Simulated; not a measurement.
# Y2As2O8, LDA: a self-consistent calculation at fixed positions

Program: an electronic-structure code (development build), plane waves with its own PAW datasets. The cell is strained, with displaced atoms. It was generated, and needn't be a real material.

## Input

Lengths are in Å, energies in eV and positions fractional. Keys for the starting density, mixing and convergence are left out.

```yaml
crystal:
  lattice:
    - [-3.508193, 3.329994, 3.159049]
    - [3.374989, -3.259291, 2.934944]
    - [3.434911, 3.186009, -3.081343]
  atoms:
    - { symbol: "Y", position: [0.998657, 0.003965, 0.000472] }
    - { symbol: "Y", position: [0.739625, 0.236372, 0.493466] }
    - { symbol: As, position: [0.499152, 0.4964, 0.00237] }
    - { symbol: As, position: [0.250475, 0.746748, 0.502178] }
    - { symbol: O, position: [0.47364, 0.30189, 0.179723] }
    - { symbol: O, position: [0.051558, 0.37746, 0.323756] }
    - { symbol: O, position: [0.1205, 0.298824, 0.816741] }
    - { symbol: O, position: [0.054538, 0.725806, 0.676516] }
    - { symbol: O, position: [0.268711, 0.947548, 0.316624] }
    - { symbol: O, position: [0.700709, 0.530324, 0.829142] }
    - { symbol: O, position: [0.623873, 0.947684, 0.670929] }
    - { symbol: O, position: [0.703591, 0.884708, 0.179537] }
kpoints:
  mp_grid: { grid: [4, 4, 4], shift: [0.0, 0.0, 0.0] }
magnetization:
  spin_polarized: false
scf:
  occupations: { method: tetrahedron }
  lower_state_search: "off"
hamiltonian:
  pseudopotentials: { kind: paw }
  xc: lda
basis:
  ecutwfc: 420
```

## Result

- Free energy: -21486.9357 eV per cell, -1790.5780 eV per atom (its zero depends on the PAW datasets)
- Valence electrons: 100
- k-points at the start of the run: 36
- Spin: not polarised

Electrons near each atom are the smooth valence density's integral over a sphere (radii in Å: Y 1.40, As 1.40, O 0.95). The spheres may overlap, only waves up to 11 Å⁻¹ are summed, and the values aren't ionic charges.

| Atom | Electrons |
|---|---|
| Y 1 | 9.59 |
| Y 2 | 9.61 |
| As 3 | 16.73 |
| As 4 | 16.93 |
| O 5 | 5.93 |
| O 6 | 5.88 |
| O 7 | 5.86 |
| O 8 | 5.79 |
| O 9 | 5.88 |
| O 10 | 5.79 |
| O 11 | 5.90 |
| O 12 | 5.82 |

Long-wave Fourier components of the smooth valence density, as the integral over the cell of the density times exp(-iG·r), in electrons:

| h k l | d, Å | Re | Im |
|---|---|---|---|
| 1 -1 0 | 4.756 | -0.04 | 0.76 |
| 0 0 1 | 4.656 | -0.19 | -0.62 |
| 1 0 -1 | 4.637 | -3.48 | 3.40 |
| 1 0 0 | 4.499 | -3.74 | -3.79 |
| 0 1 0 | 4.443 | -3.07 | 3.37 |
| 0 1 -1 | 4.398 | -3.27 | -3.79 |
| 1 -1 -1 | 3.402 | 41.1 | -0.78 |
| 1 -1 1 | 3.257 | 39.4 | -0.89 |
| 1 1 -1 | 3.044 | -0.32 | -0.57 |
| 2 -1 -1 | 2.776 | -12.2 | -12.3 |
| 1 0 -2 | 2.713 | -11.7 | -11.7 |
| 2 -1 0 | 2.706 | -12.5 | 12.8 |
| 1 -2 0 | 2.669 | -12.6 | 13.2 |
| 0 1 1 | 2.655 | -12.8 | -12.4 |

This state isn't known to be the ground state.
